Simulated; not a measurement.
# Bi2YIO4AgPt3, PBEsol: a self-consistent calculation at fixed positions

Program: an electronic-structure code (development build), plane waves with its own PAW datasets. The cell is a stack of two films. It was generated, and needn't be a real material.

## Input

Lengths are in Å, energies in eV and positions fractional. Keys for the starting density, mixing and convergence are left out.

```yaml
crystal:
  lattice:
    - [3.939604, -0.005023, -0.013979]
    - [-0.005023, 3.946503, 0.012633]
    - [-0.050601, 0.045726, 14.173176]
  atoms:
    - { symbol: Bi, position: [0.314992, 0.410797, 0.247587] }
    - { symbol: Bi, position: [0.333156, 0.393575, 0.593219] }
    - { symbol: "Y", position: [0.823425, 0.901685, 0.422452] }
    - { symbol: I, position: [0.819915, 0.906581, 0.08152] }
    - { symbol: O, position: [0.334218, 0.897721, 0.323158] }
    - { symbol: O, position: [0.834983, 0.404899, 0.319815] }
    - { symbol: O, position: [0.326543, 0.900036, 0.516656] }
    - { symbol: O, position: [0.822712, 0.406574, 0.523039] }
    - { symbol: Ag, position: [0.064098, 0.158822, 0.896413] }
    - { symbol: Pt, position: [0.554257, 0.651011, 0.898378] }
    - { symbol: Pt, position: [0.057909, 0.655105, 0.761073] }
    - { symbol: Pt, position: [0.584594, 0.155851, 0.755435] }
kpoints:
  mp_grid: { grid: [5, 5, 2], shift: [0.0, 0.0, 0.0] }
magnetization:
  spin_polarized: false
scf:
  occupations: { method: fermi_dirac }
  lower_state_search: "off"
hamiltonian:
  pseudopotentials: { kind: paw }
  xc: pbesol
basis:
  ecutwfc: 420
```

## Result

- Free energy: -82631.1330 eV per cell, -6885.9277 eV per atom (its zero depends on the PAW datasets)
- Energy extrapolated to zero smearing: -82631.0373 eV per cell
- Valence electrons: 155
- k-points at the start of the run: 26
- Spin: not polarised

Electrons near each atom are the smooth valence density's integral over a sphere (radii in Å: Bi 1.40, Y 1.40, I 1.40, O 0.95, Ag 1.40, Pt 1.40). The spheres may overlap, only waves up to 11 Å⁻¹ are summed, and the values aren't ionic charges.

| Atom | Electrons |
|---|---|
| Bi 1 | 12.75 |
| Bi 2 | 12.87 |
| Y 3 | 8.84 |
| I 4 | 15.05 |
| O 5 | 5.66 |
| O 6 | 5.67 |
| O 7 | 5.66 |
| O 8 | 5.66 |
| Ag 9 | 18.18 |
| Pt 10 | 16.86 |
| Pt 11 | 16.95 |
| Pt 12 | 16.97 |

Long-wave Fourier components of the smooth valence density, as its integral over the cell times exp(-iG·r), in electrons:

| h k l | d, Å | Re | Im |
|---|---|---|---|
| 0 0 1 | 14.173 | 7.10 | 28.1 |
| 0 0 2 | 7.086 | -13.9 | 24.2 |
| 0 0 3 | 4.724 | -13.6 | 6.86 |
| 0 1 0 | 3.946 | -0.36 | -1.95 |
| 1 0 0 | 3.939 | 1.35 | 0.27 |
| 0 1 1 | 3.808 | 14.7 | 2.79 |
| 1 0 -1 | 3.803 | 4.52 | 10.9 |
| 0 1 -1 | 3.796 | 5.37 | 9.34 |
| 1 0 1 | 3.789 | 9.84 | 8.93 |
| 0 0 4 | 3.543 | 3.30 | -15.7 |
| 0 1 2 | 3.457 | 10.4 | 11.1 |
| 1 0 -2 | 3.454 | 6.15 | 6.93 |
| 0 1 -2 | 3.438 | 14.9 | 4.79 |
| 1 0 2 | 3.433 | 3.62 | 15.5 |

This state isn't known to be the ground state.
